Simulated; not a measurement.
# S4Cs4Cl4, LDA with spin-orbit coupling: a self-consistent calculation at fixed positions

Program: an electronic-structure code (development build), plane waves with its own PAW datasets. The cell is a known structure type with other elements put in, then strained and with its atoms displaced. It was generated, and needn't be a real material.

## Input

Lengths are in Å, energies in eV and positions fractional. Keys for the starting density, mixing and convergence are left out.

```yaml
crystal:
  lattice:
    - [8.118624, -0.001994, 0.000442]
    - [-0.001028, 4.185705, -0.000411]
    - [0.000569, -0.001028, 10.471418]
  atoms:
    - { symbol: S, position: [0.826283, 0.249641, 0.95408] }
    - { symbol: S, position: [0.682215, 0.76016, 0.447711] }
    - { symbol: S, position: [0.312923, 0.225267, 0.540677] }
    - { symbol: S, position: [0.181534, 0.740376, 0.052472] }
    - { symbol: Cs, position: [0.13843, 0.246786, 0.872889] }
    - { symbol: Cs, position: [0.362664, 0.746041, 0.368037] }
    - { symbol: Cs, position: [0.646488, 0.234299, 0.635444] }
    - { symbol: Cs, position: [0.85044, 0.767984, 0.126591] }
    - { symbol: Cl, position: [0.517564, 0.235732, 0.198456] }
    - { symbol: Cl, position: [0.981375, 0.756097, 0.697939] }
    - { symbol: Cl, position: [0.021836, 0.235706, 0.304501] }
    - { symbol: Cl, position: [0.474311, 0.758307, 0.807048] }
kpoints:
  mp_grid: { grid: [3, 4, 2], shift: [0.5, 0.0, 0.5] }
magnetization:
  noncollinear: true
  spin_orbit: true
scf:
  occupations: { method: gaussian, width: 0.2163 }
hamiltonian:
  pseudopotentials: { kind: paw_fr }
  xc: lda
basis:
  ecutwfc: 420
```

## Result

- Free energy: -29688.5382 eV per cell, -2474.0449 eV per atom (its zero depends on the PAW datasets)
- Energy extrapolated to zero smearing: -29688.2109 eV per cell
- Valence electrons: 88
- k-points at the start of the run: 12
- Spin: spinor wavefunctions, with every site's spin moment under 0.01 μB

Electrons near each atom are the smooth valence density's integral over a sphere (radii in Å: S 1.32, Cs 1.40, Cl 1.28). The spheres may overlap, only waves up to 11 Å⁻¹ are summed, and the values aren't ionic charges.

| Atom | Electrons |
|---|---|
| S 1 | 5.09 |
| S 2 | 5.01 |
| S 3 | 5.01 |
| S 4 | 5.01 |
| Cs 5 | 6.75 |
| Cs 6 | 6.74 |
| Cs 7 | 6.73 |
| Cs 8 | 6.75 |
| Cl 9 | 6.07 |
| Cl 10 | 6.06 |
| Cl 11 | 6.04 |
| Cl 12 | 6.06 |

Long-wave Fourier components of the smooth valence density, as its integral over the cell times exp(-iG·r), in electrons:

| h k l | d, Å | Re | Im |
|---|---|---|---|
| 0 0 1 | 10.471 | 0.53 | -0.51 |
| 1 0 0 | 8.119 | 0.29 | -0.02 |
| 1 0 1 | 6.416 | 11.3 | 0.90 |
| 1 0 -1 | 6.416 | 11.8 | -0.58 |
| 0 0 2 | 5.236 | -4.16 | 0.71 |
| 1 0 2 | 4.400 | 10.1 | -0.57 |
| 1 0 -2 | 4.400 | -8.76 | 0.21 |
| 0 1 0 | 4.186 | 2.97 | 0.02 |
| 2 0 0 | 4.059 | 4.74 | 0.29 |
| 0 1 -1 | 3.887 | -0.50 | 0.26 |
| 0 1 1 | 3.886 | -0.99 | 0.02 |
| 2 0 1 | 3.785 | 5.03 | 0.66 |
| 2 0 -1 | 3.785 | -4.44 | 0.18 |
| 1 -1 0 | 3.721 | -0.25 | 1.26 |

A later search on this cell and these settings reached a state 39 meV per atom lower, so the state above isn't the ground state.
